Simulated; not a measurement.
# Li2Pt2Ga3Si, r2SCAN: a self-consistent calculation at fixed positions

Program: an electronic-structure code (development build), plane waves with its own PAW datasets. The cell is a crystal's, with a point defect. It was generated, and needn't be a real material.

## Input

Lengths are in Å, energies in eV and positions fractional. Keys for the starting density, mixing and convergence are left out.

```yaml
crystal:
  lattice:
    - [-3.09405, 0.009965, 3.051051]
    - [3.116055, 0.001382, 3.073056]
    - [-0.008583, 6.109732, 0.011347]
  atoms:
    - { symbol: Li, position: [0.049555, 0.066238, 0.968313] }
    - { symbol: Li, position: [0.515892, 0.520532, 0.470671] }
    - { symbol: Pt, position: [0.048246, 0.034338, 0.493053] }
    - { symbol: Pt, position: [0.475488, 0.522955, 0.937811] }
    - { symbol: Ga, position: [0.970318, 0.544103, 0.22688] }
    - { symbol: Ga, position: [0.458503, 0.962512, 0.697344] }
    - { symbol: Si, position: [0.975461, 0.488508, 0.726437] }
    - { symbol: Ga, position: [0.564951, 0.037681, 0.241942] }
kpoints:
  mp_grid: { grid: [4, 4, 3], shift: [0.0, 0.5, 0.5] }
magnetization:
  spin_polarized: false
scf:
  occupations: { method: fermi_dirac, width: 0.0116 }
  lower_state_search: "off"
hamiltonian:
  pseudopotentials: { kind: paw }
  xc: r2scan
basis:
  ecutwfc: 500
```

## Result

- Free energy: -37496.8917 eV per cell, -4687.1115 eV per atom (its zero depends on the PAW datasets)
- Energy extrapolated to zero smearing: -37496.8916 eV per cell
- Valence electrons: 85
- k-points at the start of the run: 24
- Spin: not polarised

Electrons near each atom are the smooth valence density's integral over a sphere (radii in Å: Li 1.40, Pt 1.40, Ga 1.40, Si 1.40). The spheres may overlap, only waves up to 11 Å⁻¹ are summed, and the values aren't ionic charges.

| Atom | Electrons |
|---|---|
| Li 1 | 3.02 |
| Li 2 | 3.08 |
| Pt 3 | 17.30 |
| Pt 4 | 17.12 |
| Ga 5 | 12.04 |
| Ga 6 | 12.54 |
| Si 7 | 3.44 |
| Ga 8 | 12.07 |

Long-wave Fourier components of the smooth valence density, as its integral over the cell times exp(-iG·r), in electrons:

| h k l | d, Å | Re | Im |
|---|---|---|---|
| 0 0 1 | 6.110 | -3.11 | -3.92 |
| 0 1 0 | 4.376 | 8.00 | 1.12 |
| 1 0 0 | 4.345 | -8.11 | -3.07 |
| 0 1 1 | 3.559 | -25.9 | 5.65 |
| 0 1 -1 | 3.557 | -21.3 | -0.03 |
| 1 0 1 | 3.549 | -7.00 | -10.1 |
| 1 0 -1 | 3.533 | -24.2 | 14.9 |
| 1 -1 0 | 3.105 | -2.07 | -0.33 |
| 1 1 0 | 3.062 | -1.73 | -5.42 |
| 0 0 2 | 3.055 | -3.88 | 0.63 |
| 1 -1 1 | 2.771 | -3.10 | 13.9 |
| 1 -1 -1 | 2.765 | 3.51 | -7.15 |
| 1 1 1 | 2.741 | 11.1 | 16.9 |
| 1 1 -1 | 2.733 | -8.82 | -4.87 |

This state isn't known to be the ground state.
